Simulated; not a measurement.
# BaTiO3, a composed functional: a self-consistent calculation at fixed positions

Program: an electronic-structure code (development build), plane waves with its own PAW datasets. The cell matches entry 9016624 of the Crystallography Open Database, at 1.007 times its volume per atom.

## Input

Lengths are in Å, energies in eV and positions fractional. Keys for the starting density, mixing and convergence are left out.

```yaml
crystal:
  lattice:
    - [4.01386659, 0.0, 0.0]
    - [0.01148767, 4.01384654, 0.0]
    - [0.01148767, 0.01145759, 4.01383652]
  atoms:
    - { symbol: Ba, position: [0.0, 0.0, 0.0], spin: 0.0 }
    - { symbol: Ti, position: [0.4893, 0.4893, 0.4893], spin: 1.0 }
    - { symbol: O, position: [0.5113, 0.5113, 0.02], spin: 0.0 }
    - { symbol: O, position: [0.02, 0.5113, 0.5113], spin: 0.0 }
    - { symbol: O, position: [0.5113, 0.02, 0.5113], spin: 0.0 }
kpoints:
  mp_grid: { grid: [3, 3, 3], shift: [0, 0, 0] }
magnetization:
  spin_polarized: true
scf:
  occupations: { method: fermi_dirac }
hamiltonian:
  pseudopotentials: { kind: paw }
  xc:
    exchange: pbe
    correlation: pbe
    exx: [{ coeff: 0.234, omega: 0.453 }, { coeff: 0.105 }]
basis:
  ecutwfc: 420
```

## Result

The hybrid ran on the mesh above. Its free energy and density were then corrected to a 5×5×5 mesh, by adding the change that a PBE run showed between the two meshes.

- Free energy: -10162.8640 eV per cell, -2032.5728 eV per atom (its zero depends on the PAW datasets)
- Valence electrons: 40
- k-points at the start of the run: 6
- Spin: collinear, with every site's spin moment under 0.01 μB

Electrons near each atom are the smooth valence density's integral over a sphere (radii in Å: Ba 1.40, Ti 1.40, O 0.95). The spheres may overlap, only waves up to 11 Å⁻¹ are summed, and the values aren't ionic charges.

| Atom | Electrons |
|---|---|
| Ba 1 | 7.43 |
| Ti 2 | 11.78 |
| O 3 | 5.75 |
| O 4 | 5.75 |
| O 5 | 5.75 |

Long-wave Fourier components of the smooth valence density, as its integral over the cell times exp(-iG·r), in electrons:

| h k l | d, Å | Re | Im |
|---|---|---|---|
| 0 1 0 | 4.014 | -8.50 | -0.51 |
| 1 0 0 | 4.014 | -8.50 | -0.51 |
| 0 0 1 | 4.014 | -8.50 | -0.51 |
| 0 1 1 | 2.842 | 5.56 | 2.06 |
| 1 0 1 | 2.842 | 5.56 | 2.06 |
| 1 1 0 | 2.842 | 5.56 | 2.06 |
| 0 1 -1 | 2.834 | 5.48 | 0.00 |
| 1 0 -1 | 2.834 | 5.48 | 0.00 |
| 1 -1 0 | 2.834 | 5.48 | 0.00 |
| 1 1 1 | 2.324 | 6.91 | -4.11 |
| 1 1 -1 | 2.315 | 7.11 | -1.38 |
| 1 -1 1 | 2.315 | 7.11 | -1.38 |
| 1 -1 -1 | 2.315 | 7.11 | 1.38 |
| 0 2 0 | 2.007 | 14.7 | -1.02 |

This state isn't known to be the ground state.
